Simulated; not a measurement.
# Cl7Cu2Ba4, PBE: a self-consistent calculation at fixed positions

Program: an electronic-structure code (development build), plane waves with its own PAW datasets. The cell is a crystal's, with a point defect. It was generated, and needn't be a real material.

## Input

Lengths are in Å, energies in eV and positions fractional. Keys for the starting density, mixing and convergence are left out.

```yaml
crystal:
  lattice:
    - [-0.02405, 6.974232, -0.059143]
    - [7.601333, -3.513071, 0.094124]
    - [-0.059732, 0.059061, -7.1645]
  atoms:
    - { symbol: Cl, position: [0.140706, 0.299177, 0.000977] }
    - { symbol: Cl, position: [0.349406, 0.697345, 0.49202] }
    - { symbol: Cl, position: [0.846987, 0.694871, 0.004579] }
    - { symbol: Cl, position: [0.659602, 0.307612, 0.488869] }
    - { symbol: Cl, position: [0.226436, 0.996063, 0.765618] }
    - { symbol: Cl, position: [0.260253, 0.001415, 0.271621] }
    - { symbol: Cl, position: [0.723565, 0.005649, 0.736408] }
    - { symbol: Cu, position: [0.991777, 0.006651, 0.004228] }
    - { symbol: Cu, position: [0.486711, 0.997782, 0.49686] }
    - { symbol: Ba, position: [0.351705, 0.708436, 0.004942] }
    - { symbol: Ba, position: [0.145454, 0.283835, 0.498637] }
    - { symbol: Ba, position: [0.642099, 0.284831, 0.01471] }
    - { symbol: Ba, position: [0.861365, 0.712558, 0.505983] }
kpoints:
  mp_grid: { grid: [3, 3, 3], shift: [0.5, 0.0, 0.0] }
magnetization:
  spin_polarized: false
scf:
  occupations: { method: fermi_dirac, width: 0.0928 }
  lower_state_search: "off"
hamiltonian:
  pseudopotentials: { kind: paw }
  xc: pbe
basis:
  ecutwfc: 420
```

## Result

- Free energy: -44623.5079 eV per cell, -3432.5775 eV per atom (its zero depends on the PAW datasets)
- Energy extrapolated to zero smearing: -44623.4052 eV per cell
- Valence electrons: 127
- k-points at the start of the run: 14
- Spin: not polarised

Electrons near each atom are the smooth valence density's integral over a sphere (radii in Å: Cl 1.28, Cu 1.40, Ba 1.40). The spheres may overlap, only waves up to 11 Å⁻¹ are summed, and the values aren't ionic charges.

| Atom | Electrons |
|---|---|
| Cl 1 | 6.27 |
| Cl 2 | 6.25 |
| Cl 3 | 6.23 |
| Cl 4 | 6.25 |
| Cl 5 | 6.28 |
| Cl 6 | 6.29 |
| Cl 7 | 6.26 |
| Cu 8 | 18.52 |
| Cu 9 | 18.64 |
| Ba 10 | 7.33 |
| Ba 11 | 7.33 |
| Ba 12 | 7.33 |
| Ba 13 | 7.33 |

Long-wave Fourier components of the smooth valence density, as its integral over the cell times exp(-iG·r), in electrons:

| h k l | d, Å | Re | Im |
|---|---|---|---|
| 0 1 0 | 7.588 | 39.5 | -0.75 |
| 0 0 1 | 7.163 | -0.77 | 3.63 |
| 1 -1 0 | 6.353 | -1.20 | -5.61 |
| 1 0 0 | 6.321 | 0.29 | -6.36 |
| 0 1 -1 | 5.253 | -0.01 | -6.14 |
| 0 1 1 | 5.166 | -1.36 | 3.98 |
| 1 -1 1 | 4.806 | 25.7 | 3.46 |
| 1 0 1 | 4.758 | 26.4 | 3.11 |
| 1 0 -1 | 4.720 | 36.2 | 1.21 |
| 1 -1 -1 | 4.701 | 36.3 | 2.24 |
| 1 -2 0 | 4.108 | -0.98 | -3.30 |
| 1 1 0 | 4.082 | 0.32 | -6.52 |
| 0 2 0 | 3.794 | 14.1 | -1.69 |
| 1 -2 1 | 3.600 | 26.6 | 0.70 |

This state isn't known to be the ground state.
